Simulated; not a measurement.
# Tb2Sb2, PBE: a self-consistent calculation at fixed positions

Program: an electronic-structure code (development build), plane waves with its own PAW datasets. The cell matches entry 9008738 of the Crystallography Open Database, at 0.988 times its volume per atom.

## Input

Lengths are in Å, energies in eV and positions fractional. Keys for the starting density, mixing and convergence are left out.

```yaml
crystal:
  lattice:
    - [0.0, 3.07850954, 3.07850954]
    - [6.15701908, 0.0, 6.15701908]
    - [3.07850954, 3.07850954, 0.0]
  atoms:
    - { symbol: Tb, position: [0.0, 0.0, 0.0], spin: 6.0 }
    - { symbol: Tb, position: [0.0, 0.5, 0.0], spin: -6.0 }
    - { symbol: Sb, position: [0.5, 0.25, 0.5], spin: 0.0 }
    - { symbol: Sb, position: [0.5, 0.75, 0.5], spin: 0.0 }
kpoints:
  mp_grid: { grid: [5, 3, 5], shift: [0.0, 0.5, 0.0] }
magnetization:
  spin_polarized: true
scf:
  occupations: { method: fermi_dirac, width: 0.0158 }
hamiltonian:
  pseudopotentials: { kind: paw }
  xc: pbe
basis:
  ecutwfc: 420
```

## Result

- Free energy: -32860.8755 eV per cell, -8215.2189 eV per atom (its zero depends on the PAW datasets)
- Energy extrapolated to zero smearing: -32860.8747 eV per cell
- Valence electrons: 68
- k-points at the start of the run: 24
- Spin: collinear
- Total spin moment of the cell: about 0.0 μB

Electrons near each atom are the smooth valence density's integral over a sphere (radii in Å: Tb 1.40, Sb 1.40). The spheres may overlap, only waves up to 11 Å⁻¹ are summed, and the values aren't ionic charges. The spin moments are the program's own, from other spheres that don't overlap.

| Atom | Electrons | Spin moment, μB |
|---|---|---|
| Tb 1 | 16.75 | 5.85 |
| Tb 2 | 16.75 | -5.85 |
| Sb 3 | 13.34 | 0.00 |
| Sb 4 | 13.34 | 0.00 |

Long-wave Fourier components of the smooth valence density, as its integral over the cell times exp(-iG·r), in electrons:

| h k l | d, Å | Re | Im |
|---|---|---|---|
| 0 0 1 | 3.555 | 5.51 | 0.00 |
| 0 2 0 | 3.555 | 5.52 | 0.00 |
| 1 0 0 | 3.555 | 5.51 | 0.00 |
| 1 2 1 | 3.555 | 5.52 | 0.00 |
| 0 2 1 | 3.079 | 41.6 | 0.00 |
| 1 0 1 | 3.079 | 41.6 | 0.00 |
| 1 2 0 | 3.079 | 41.6 | 0.00 |
| 0 2 -1 | 2.177 | 29.9 | 0.00 |
| 1 0 -1 | 2.177 | 29.9 | 0.00 |
| 1 2 2 | 2.177 | 29.9 | 0.00 |
| 1 -2 0 | 2.177 | 29.9 | 0.00 |
| 1 4 1 | 2.177 | 29.9 | 0.00 |
| 2 2 1 | 2.177 | 29.9 | 0.00 |
| 0 2 2 | 1.856 | 3.27 | 0.00 |

This state isn't known to be the ground state. An open f shell has many self-consistent states, and a run often ends in a higher one.
